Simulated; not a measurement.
# HC, PBE: a self-consistent calculation at fixed positions

Program: an electronic-structure code (development build), plane waves with its own PAW datasets. The cell is a known structure type with other elements put in, then strained and with its atoms displaced. It was generated, and needn't be a real material.

## Input

Lengths are in Å, energies in eV and positions fractional. Keys for the starting density, mixing and convergence are left out.

```yaml
crystal:
  lattice:
    - [2.403474, 0.00051, -0.000274]
    - [0.00051, 2.40374, 1.6e-05]
    - [-0.000274, 1.6e-05, 2.402812]
  atoms:
    - { symbol: H, position: [0.002793, 0.959525, 0.001518] }
    - { symbol: C, position: [0.499079, 0.506637, 0.486934] }
kpoints:
  mp_grid: { grid: [7, 7, 7], shift: [0.0, 0.0, 0.0] }
magnetization:
  spin_polarized: false
scf:
  occupations: { method: cold, width: 0.0159 }
  lower_state_search: "off"
hamiltonian:
  pseudopotentials: { kind: paw }
  xc: pbe
basis:
  ecutwfc: 420
```

## Result

- Free energy: -260.7610 eV per cell, -130.3805 eV per atom (its zero depends on the PAW datasets)
- Energy extrapolated to zero smearing: -260.7611 eV per cell
- Valence electrons: 5
- k-points at the start of the run: 172
- Spin: not polarised

Electrons near each atom are the smooth valence density's integral over a sphere (radii in Å: H 0.66, C 1.06). The spheres may overlap, only waves up to 11 Å⁻¹ are summed, and the values aren't ionic charges.

| Atom | Electrons |
|---|---|
| H 1 | 0.42 |
| C 2 | 3.10 |

Long-wave Fourier components of the smooth valence density, as the integral over the cell of the density times exp(-iG·r), in electrons:

| h k l | d, Å | Re | Im |
|---|---|---|---|
| 0 1 0 | 2.404 | -1.17 | 0.18 |
| 1 0 0 | 2.404 | -1.16 | -0.02 |
| 0 0 1 | 2.403 | -1.15 | -0.14 |
| 1 1 0 | 1.700 | 0.82 | 0.03 |
| 1 0 -1 | 1.700 | 0.83 | -0.05 |
| 0 1 1 | 1.699 | 0.82 | 0.08 |
| 0 1 -1 | 1.699 | 0.82 | -0.01 |
| 1 -1 0 | 1.699 | 0.82 | -0.04 |
| 1 0 1 | 1.699 | 0.83 | 0.05 |
| 1 1 -1 | 1.388 | -0.16 | 0.06 |
| 1 1 1 | 1.388 | -0.16 | 0.01 |
| 1 -1 -1 | 1.387 | -0.16 | -0.02 |
| 1 -1 1 | 1.387 | -0.16 | -0.07 |
| 0 2 0 | 1.202 | 0.20 | 0.03 |

This state isn't known to be the ground state.
